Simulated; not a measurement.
# K2Cu4S8Ta2, r2SCAN: a self-consistent calculation at fixed positions

Program: an electronic-structure code (development build), plane waves with its own PAW datasets. The cell is a known structure type with other elements put in, at an estimated volume. It was generated, and needn't be a real material.

## Input

Lengths are in Å, energies in eV and positions fractional. Keys for the starting density, mixing and convergence are left out.

```yaml
crystal:
  lattice:
    - [-7.287839, 0.0, 0.0]
    - [0.0, 0.0, 5.383604]
    - [0.0, 8.954759, 2.691802]
  atoms:
    - { symbol: K, position: [0.75, 0.4399, 0.635] }
    - { symbol: K, position: [0.25, 0.0749, 0.365] }
    - { symbol: Cu, position: [0.0, 0.5208, 0.0] }
    - { symbol: Cu, position: [0.5, 0.5208, 0.0] }
    - { symbol: S, position: [0.75, 0.0394, 0.4266] }
    - { symbol: S, position: [0.25, 0.466, 0.5734] }
    - { symbol: Ta, position: [0.75, 0.3901, 0.221] }
    - { symbol: Ta, position: [0.25, 0.6111, 0.779] }
    - { symbol: S, position: [0.9928, 0.8562, 0.781] }
    - { symbol: S, position: [0.0072, 0.6372, 0.219] }
    - { symbol: S, position: [0.5072, 0.8562, 0.781] }
    - { symbol: S, position: [0.4928, 0.6372, 0.219] }
    - { symbol: Cu, position: [0.75, 0.893, 0.2162] }
    - { symbol: Cu, position: [0.25, 0.1092, 0.7838] }
    - { symbol: S, position: [0.75, 0.2499, 0.0074] }
    - { symbol: S, position: [0.25, 0.2573, 0.9926] }
kpoints:
  mp_grid: { grid: [3, 4, 2], shift: [0.0, 0.0, 0.5] }
magnetization:
  spin_polarized: false
scf:
  occupations: { method: fermi_dirac }
  lower_state_search: "off"
hamiltonian:
  pseudopotentials: { kind: paw }
  xc: r2scan
basis:
  ecutwfc: 500
```

## Result

- Free energy: -56760.9342 eV per cell, -3547.5584 eV per atom (its zero depends on the PAW datasets)
- Energy extrapolated to zero smearing: -56760.9342 eV per cell
- Valence electrons: 168
- k-points at the start of the run: 8
- Spin: not polarised

Electrons near each atom are the smooth valence density's integral over a sphere (radii in Å: K 1.40, Cu 1.40, S 1.32, Ta 1.40). The spheres may overlap, only waves up to 11 Å⁻¹ are summed, and the values aren't ionic charges.

| Atom | Electrons |
|---|---|
| K 1 | 7.81 |
| K 2 | 7.81 |
| Cu 3 | 18.95 |
| Cu 4 | 18.95 |
| S 5 | 5.45 |
| S 6 | 5.45 |
| Ta 7 | 11.65 |
| Ta 8 | 11.65 |
| S 9 | 5.49 |
| S 10 | 5.49 |
| S 11 | 5.49 |
| S 12 | 5.49 |
| Cu 13 | 18.92 |
| Cu 14 | 18.92 |
| S 15 | 5.54 |
| S 16 | 5.54 |

Long-wave Fourier components of the smooth valence density, as its integral over the cell times exp(-iG·r), in electrons:

| h k l | d, Å | Re | Im |
|---|---|---|---|
| 0 0 1 | 8.955 | 43.2 | 0.00 |
| 1 0 1 | 5.652 | 47.5 | 0.00 |
| 1 0 -1 | 5.652 | -47.5 | 0.00 |
| 0 1 0 | 5.156 | -23.4 | 1.55 |
| 0 1 1 | 5.156 | -23.4 | 1.55 |
| 0 0 2 | 4.477 | -17.9 | 0.00 |
| 1 1 0 | 4.209 | -9.67 | -2.98 |
| 1 1 1 | 4.209 | 9.67 | 2.98 |
| 1 -1 0 | 4.209 | 9.67 | -2.98 |
| 1 -1 -1 | 4.209 | -9.67 | 2.98 |
| 0 1 2 | 3.998 | -37.5 | 6.22 |
| 0 1 -1 | 3.998 | -37.5 | 6.22 |
| 1 0 2 | 3.815 | 25.6 | 0.00 |
| 1 0 -2 | 3.815 | -25.6 | 0.00 |

This state isn't known to be the ground state.
